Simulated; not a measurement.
# S6Ba2Si2Ca, LDA: a self-consistent calculation at fixed positions

Program: an electronic-structure code (development build), plane waves with its own PAW datasets. The cell is a known structure type with other elements put in, at an estimated volume. It was generated, and needn't be a real material.

## Input

Lengths are in Å, energies in eV and positions fractional. Keys for the starting density, mixing and convergence are left out.

```yaml
crystal:
  lattice:
    - [0.0, 6.447397, 0.0]
    - [5.718622, -3.223698, 0.0]
    - [-1.855015, 3.223698, -6.862394]
  atoms:
    - { symbol: S, position: [0.278, 0.378, 0.822] }
    - { symbol: S, position: [0.722, 0.622, 0.178] }
    - { symbol: Ba, position: [0.21117, 0.73919, 0.31685] }
    - { symbol: Ba, position: [0.78883, 0.26081, 0.68315] }
    - { symbol: S, position: [0.297, 0.7617, 0.7257] }
    - { symbol: S, position: [0.261, 0.2383, 0.2743] }
    - { symbol: S, position: [0.703, 0.2383, 0.2743] }
    - { symbol: S, position: [0.739, 0.7617, 0.7257] }
    - { symbol: Si, position: [0.437, 0.626, 0.752] }
    - { symbol: Si, position: [0.563, 0.374, 0.248] }
    - { symbol: Ca, position: [0.0, 0.0, 0.0] }
kpoints:
  mp_grid: { grid: [4, 3, 3], shift: [0.0, 0.5, 0.5] }
magnetization:
  spin_polarized: false
scf:
  occupations: { method: fermi_dirac }
  lower_state_search: "off"
hamiltonian:
  pseudopotentials: { kind: paw }
  xc: lda
basis:
  ecutwfc: 420
```

## Result

- Free energy: -19759.9840 eV per cell, -1796.3622 eV per atom (its zero depends on the PAW datasets)
- Energy extrapolated to zero smearing: -19759.9016 eV per cell
- Valence electrons: 74
- k-points at the start of the run: 19
- Spin: not polarised

Electrons near each atom are the smooth valence density's integral over a sphere (radii in Å: S 1.32, Ba 1.40, Si 1.40, Ca 1.40). The spheres may overlap, only waves up to 11 Å⁻¹ are summed, and the values aren't ionic charges.

| Atom | Electrons |
|---|---|
| S 1 | 5.95 |
| S 2 | 5.95 |
| Ba 3 | 7.35 |
| Ba 4 | 7.35 |
| S 5 | 5.94 |
| S 6 | 5.94 |
| S 7 | 5.94 |
| S 8 | 5.94 |
| Si 9 | 6.94 |
| Si 10 | 6.94 |
| Ca 11 | 8.59 |

Long-wave Fourier components of the smooth valence density, as its integral over the cell times exp(-iG·r), in electrons:

| h k l | d, Å | Re | Im |
|---|---|---|---|
| 0 0 1 | 6.862 | 3.73 | 0.00 |
| 0 1 0 | 5.521 | -2.32 | 0.00 |
| 1 0 0 | 5.413 | 1.15 | 0.00 |
| 1 -1 1 | 5.413 | 1.15 | 0.00 |
| 0 1 -1 | 4.983 | 9.23 | 0.00 |
| 1 0 1 | 4.938 | 4.46 | 0.00 |
| 1 -1 0 | 4.938 | 4.46 | 0.00 |
| 0 1 1 | 3.840 | 0.71 | 0.00 |
| 1 0 -1 | 3.788 | 6.51 | 0.00 |
| 1 -1 2 | 3.788 | 6.51 | 0.00 |
| 0 0 2 | 3.431 | -19.2 | 0.00 |
| 0 1 -2 | 3.330 | 9.46 | 0.00 |
| 1 -1 -1 | 3.326 | 21.3 | 0.00 |
| 1 0 2 | 3.326 | 21.3 | 0.00 |

This state isn't known to be the ground state.
